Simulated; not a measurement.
# Rh10Y2, r2SCAN: a self-consistent calculation at fixed positions

Program: an electronic-structure code (development build), plane waves with its own PAW datasets. The cell is a crystal's, with a point defect. It was generated, and needn't be a real material.

## Input

Lengths are in Å, energies in eV and positions fractional. Keys for the starting density, mixing and convergence are left out.

```yaml
crystal:
  lattice:
    - [5.10474, -0.082346, -0.066002]
    - [-2.678811, 4.702896, 4.536012]
    - [2.568555, -4.561384, 4.323284]
  atoms:
    - { symbol: Rh, position: [0.331033, 0.833764, 0.164452] }
    - { symbol: "Y", position: [0.332771, 0.324093, 0.652219] }
    - { symbol: Rh, position: [0.666247, 0.668755, 0.330952] }
    - { symbol: Rh, position: [0.670465, 0.169357, 0.826772] }
    - { symbol: "Y", position: [0.99862, 0.993843, 0.009376] }
    - { symbol: Rh, position: [0.004233, 0.494547, 0.489822] }
    - { symbol: Rh, position: [0.496976, 0.247865, 0.253363] }
    - { symbol: Rh, position: [0.509309, 0.747699, 0.752083] }
    - { symbol: Rh, position: [0.503207, 0.501341, 0.006125] }
    - { symbol: Rh, position: [0.498655, 0.998027, 0.501075] }
    - { symbol: Rh, position: [0.001923, 0.501689, 0.003144] }
    - { symbol: Rh, position: [0.994623, 0.994044, 0.506173] }
kpoints:
  mp_grid: { grid: [4, 3, 3], shift: [0.0, 0.0, 0.5] }
magnetization:
  spin_polarized: false
scf:
  occupations: { method: fermi_dirac }
  lower_state_search: "off"
hamiltonian:
  pseudopotentials: { kind: paw }
  xc: r2scan
basis:
  ecutwfc: 500
```

## Result

- Free energy: -71871.5758 eV per cell, -5989.2980 eV per atom (its zero depends on the PAW datasets)
- Energy extrapolated to zero smearing: -71871.2745 eV per cell
- Valence electrons: 192
- k-points at the start of the run: 19
- Spin: not polarised

Electrons near each atom are the smooth valence density's integral over a sphere (radii in Å: Rh 1.40, Y 1.40). The spheres may overlap, only waves up to 11 Å⁻¹ are summed, and the values aren't ionic charges.

| Atom | Electrons |
|---|---|
| Rh 1 | 16.33 |
| Y 2 | 9.36 |
| Rh 3 | 16.29 |
| Rh 4 | 16.35 |
| Y 5 | 8.79 |
| Rh 6 | 15.84 |
| Rh 7 | 16.41 |
| Rh 8 | 16.36 |
| Rh 9 | 16.39 |
| Rh 10 | 16.43 |
| Rh 11 | 16.43 |
| Rh 12 | 16.53 |

Long-wave Fourier components of the smooth valence density, as its integral over the cell times exp(-iG·r), in electrons:

| h k l | d, Å | Re | Im |
|---|---|---|---|
| 0 1 0 | 6.473 | -2.75 | 5.90 |
| 0 0 1 | 6.274 | -4.18 | -7.16 |
| 0 1 -1 | 4.588 | -31.2 | -5.01 |
| 1 -1 1 | 4.519 | -30.3 | -5.26 |
| 1 -1 0 | 4.468 | -11.3 | 0.08 |
| 0 1 1 | 4.427 | -12.4 | 3.91 |
| 1 0 0 | 4.401 | -29.7 | 5.97 |
| 1 0 1 | 4.374 | -13.3 | -0.04 |
| 1 -2 1 | 3.272 | -2.54 | 5.72 |
| 0 2 0 | 3.237 | 18.5 | -3.56 |
| 1 -2 0 | 3.223 | 20.3 | -7.64 |
| 1 -1 2 | 3.183 | -3.27 | 2.14 |
| 1 1 0 | 3.148 | -3.75 | -4.38 |
| 0 0 2 | 3.137 | 19.2 | 2.77 |

This state isn't known to be the ground state.
